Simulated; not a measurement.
# Ta6As4, r2SCAN: a self-consistent calculation at fixed positions

Program: an electronic-structure code (development build), plane waves with its own PAW datasets. The cell is a known structure type with other elements put in, at an estimated volume. It was generated, and needn't be a real material.

## Input

Lengths are in Å, energies in eV and positions fractional. Keys for the starting density, mixing and convergence are left out.

```yaml
crystal:
  lattice:
    - [6.21494, 0.0, 0.0]
    - [0.0, 6.21494, 0.0]
    - [0.0, 0.0, 6.21494]
  atoms:
    - { symbol: Ta, position: [0.0, 0.5, 0.5] }
    - { symbol: Ta, position: [0.0, 0.5, 0.0] }
    - { symbol: Ta, position: [0.5, 0.0, 0.5] }
    - { symbol: Ta, position: [0.0, 0.0, 0.5] }
    - { symbol: Ta, position: [0.5, 0.0, 0.0] }
    - { symbol: Ta, position: [0.5, 0.5, 0.0] }
    - { symbol: As, position: [0.25, 0.25, 0.25] }
    - { symbol: As, position: [0.25, 0.75, 0.75] }
    - { symbol: As, position: [0.75, 0.75, 0.25] }
    - { symbol: As, position: [0.75, 0.25, 0.75] }
kpoints:
  mp_grid: { grid: [3, 3, 3], shift: [0.5, 0.5, 0.5] }
magnetization:
  spin_polarized: false
scf:
  occupations: { method: fermi_dirac, width: 0.0115 }
  lower_state_search: "off"
hamiltonian:
  pseudopotentials: { kind: paw }
  xc: r2scan
basis:
  ecutwfc: 500
```

## Result

- Free energy: -79120.0232 eV per cell, -7912.0023 eV per atom (its zero depends on the PAW datasets)
- Energy extrapolated to zero smearing: -79120.0178 eV per cell
- Valence electrons: 138
- k-points at the start of the run: 4
- Spin: not polarised

Electrons near each atom are the smooth valence density's integral over a sphere (radii in Å: Ta 1.40, As 1.40). The spheres may overlap, only waves up to 11 Å⁻¹ are summed, and the values aren't ionic charges.

| Atom | Electrons |
|---|---|
| Ta 1 | 11.00 |
| Ta 2 | 11.00 |
| Ta 3 | 11.00 |
| Ta 4 | 11.00 |
| Ta 5 | 11.00 |
| Ta 6 | 11.00 |
| As 7 | 14.40 |
| As 8 | 14.40 |
| As 9 | 14.40 |
| As 10 | 14.40 |

Long-wave Fourier components of the smooth valence density, as its integral over the cell times exp(-iG·r), in electrons:

| h k l | d, Å | Re | Im |
|---|---|---|---|
| 0 1 1 | 4.395 | -18.3 | 0.00 |
| 0 1 -1 | 4.395 | -18.3 | 0.00 |
| 1 0 1 | 4.395 | -18.3 | 0.00 |
| 1 0 -1 | 4.395 | -18.3 | 0.00 |
| 1 1 0 | 4.395 | -18.3 | 0.00 |
| 1 -1 0 | 4.395 | -18.3 | 0.00 |
| 1 1 1 | 3.588 | 0.00 | 44.6 |
| 1 1 -1 | 3.588 | 0.00 | -44.6 |
| 1 -1 1 | 3.588 | 0.00 | -44.6 |
| 1 -1 -1 | 3.588 | 0.00 | 44.6 |
| 0 0 2 | 3.107 | -0.59 | 0.00 |
| 0 2 0 | 3.107 | -0.59 | 0.00 |
| 2 0 0 | 3.107 | -0.59 | 0.00 |
| 1 2 1 | 2.537 | -9.91 | 0.00 |

This state isn't known to be the ground state.
